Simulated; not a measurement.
# BeCl4, HSE06: a self-consistent calculation at fixed positions

Program: an electronic-structure code (development build), plane waves with its own PAW datasets. The system is an isolated atom, molecule or cluster in a periodic box.

## Input

Lengths are in Å, energies in eV and positions fractional. Keys for the starting density, mixing and convergence are left out.

```yaml
crystal:
  lattice:
    - [11.882518, 0.0, 0.0]
    - [0.0, 12.039653, 0.0]
    - [0.0, 0.0, 12.016653]
  atoms:
    - { symbol: Be, position: [0.50188645, 0.471178662, 0.524590843] }
    - { symbol: Cl, position: [0.54746267, 0.624619246, 0.541688205] }
    - { symbol: Cl, position: [0.380344812, 0.438223591, 0.623900771] }
    - { symbol: Cl, position: [0.619655188, 0.375380754, 0.547657403] }
    - { symbol: Cl, position: [0.449537636, 0.450235844, 0.376099229] }
kpoints:
  mp_grid: { grid: [1, 1, 1], shift: [0, 0, 0] }
magnetization:
  spin_polarized: false
scf:
  occupations: { method: gaussian, width: 0.1176 }
hamiltonian:
  pseudopotentials: { kind: paw }
  xc: hse06
basis:
  ecutwfc: 420
```

## Result

- Free energy: -4413.9742 eV per cell, -882.7948 eV per atom (its zero depends on the PAW datasets)
- Valence electrons: 30
- k-points at the start of the run: 1
- Spin: not polarised

Electrons near each atom are the smooth valence density's integral over a sphere (radii in Å: Be 1.31, Cl 1.28). The spheres may overlap, only waves up to 11 Å⁻¹ are summed, and the values aren't ionic charges.

| Atom | Electrons |
|---|---|
| Be 1 | 3.54 |
| Cl 2 | 6.11 |
| Cl 3 | 6.11 |
| Cl 4 | 6.15 |
| Cl 5 | 6.11 |

Long-wave Fourier components of the smooth valence density, as its integral over the cell times exp(-iG·r), in electrons:

| h k l | d, Å | Re | Im |
|---|---|---|---|
| 0 1 0 | 12.040 | -23.8 | -4.91 |
| 0 0 1 | 12.017 | -24.2 | 4.00 |
| 1 0 0 | 11.883 | -24.3 | -0.11 |
| 0 1 1 | 8.505 | 19.4 | 0.71 |
| 0 1 -1 | 8.505 | 18.4 | 6.02 |
| 1 1 0 | 8.457 | 18.8 | 4.39 |
| 1 -1 0 | 8.457 | 19.9 | -1.41 |
| 1 0 1 | 8.449 | 19.5 | -3.71 |
| 1 0 -1 | 8.449 | 19.7 | 0.76 |
| 1 1 1 | 6.916 | -15.5 | -0.62 |
| 1 1 -1 | 6.916 | -15.3 | -2.84 |
| 1 -1 1 | 6.916 | -15.7 | 3.22 |
| 1 -1 -1 | 6.916 | -14.9 | 0.38 |
| 0 2 0 | 6.020 | 10.3 | 8.03 |

This state isn't known to be the ground state.
